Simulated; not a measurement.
# F8K2Au2, r2SCAN: a self-consistent calculation at fixed positions

Program: an electronic-structure code (development build), plane waves with its own PAW datasets. The cell matches entry 1510138 of the Crystallography Open Database, at 1.021 times its volume per atom.

## Input

Lengths are in Å, energies in eV and positions fractional. Keys for the starting density, mixing and convergence are left out.

```yaml
crystal:
  lattice:
    - [0.0, 6.031611, 0.0]
    - [6.031611, 0.0, 0.0]
    - [3.015805, 3.015805, -5.729527]
  atoms:
    - { symbol: F, position: [0.785, 0.285, 0.764] }
    - { symbol: F, position: [0.285, 0.451, 0.764] }
    - { symbol: F, position: [0.451, 0.951, 0.764] }
    - { symbol: F, position: [0.951, 0.785, 0.764] }
    - { symbol: F, position: [0.715, 0.549, 0.236] }
    - { symbol: F, position: [0.215, 0.715, 0.236] }
    - { symbol: F, position: [0.049, 0.215, 0.236] }
    - { symbol: F, position: [0.549, 0.049, 0.236] }
    - { symbol: K, position: [0.25, 0.25, 0.5] }
    - { symbol: K, position: [0.75, 0.75, 0.5] }
    - { symbol: Au, position: [0.5, 0.0, 0.0] }
    - { symbol: Au, position: [0.0, 0.5, 0.0] }
kpoints:
  mp_grid: { grid: [4, 4, 3], shift: [0.5, 0.5, 0.0] }
magnetization:
  spin_polarized: false
scf:
  occupations: { method: fermi_dirac }
  lower_state_search: "off"
hamiltonian:
  pseudopotentials: { kind: paw }
  xc: r2scan
basis:
  ecutwfc: 500
```

## Result

- Free energy: -35890.3064 eV per cell, -2990.8589 eV per atom (its zero depends on the PAW datasets)
- Energy extrapolated to zero smearing: -35890.3064 eV per cell
- Valence electrons: 112
- k-points at the start of the run: 16
- Spin: not polarised

Electrons near each atom are the smooth valence density's integral over a sphere (radii in Å: F 0.96, K 1.40, Au 1.40). The spheres may overlap, only waves up to 11 Å⁻¹ are summed, and the values aren't ionic charges.

| Atom | Electrons |
|---|---|
| F 1 | 6.70 |
| F 2 | 6.70 |
| F 3 | 6.70 |
| F 4 | 6.70 |
| F 5 | 6.70 |
| F 6 | 6.70 |
| F 7 | 6.70 |
| F 8 | 6.70 |
| K 9 | 7.84 |
| K 10 | 7.84 |
| Au 11 | 18.05 |
| Au 12 | 18.05 |

Long-wave Fourier components of the smooth valence density, as its integral over the cell times exp(-iG·r), in electrons:

| h k l | d, Å | Re | Im |
|---|---|---|---|
| 0 0 1 | 5.729 | 22.3 | 0.00 |
| 1 1 1 | 4.265 | -28.3 | 0.00 |
| 1 -1 0 | 4.265 | -28.3 | 0.00 |
| 1 1 0 | 3.421 | -37.7 | 0.00 |
| 1 1 2 | 3.421 | -37.7 | 0.00 |
| 1 -1 1 | 3.421 | -37.7 | 0.00 |
| 1 -1 -1 | 3.421 | -37.7 | 0.00 |
| 0 2 1 | 3.016 | 11.1 | 0.00 |
| 2 0 1 | 3.016 | 11.1 | 0.00 |
| 0 0 2 | 2.865 | -10.1 | 0.00 |
| 0 2 2 | 2.669 | 9.66 | 0.00 |
| 2 0 2 | 2.669 | 9.66 | 0.00 |
| 0 2 0 | 2.669 | 9.66 | 0.00 |
| 2 0 0 | 2.669 | 9.66 | 0.00 |

This state isn't known to be the ground state.
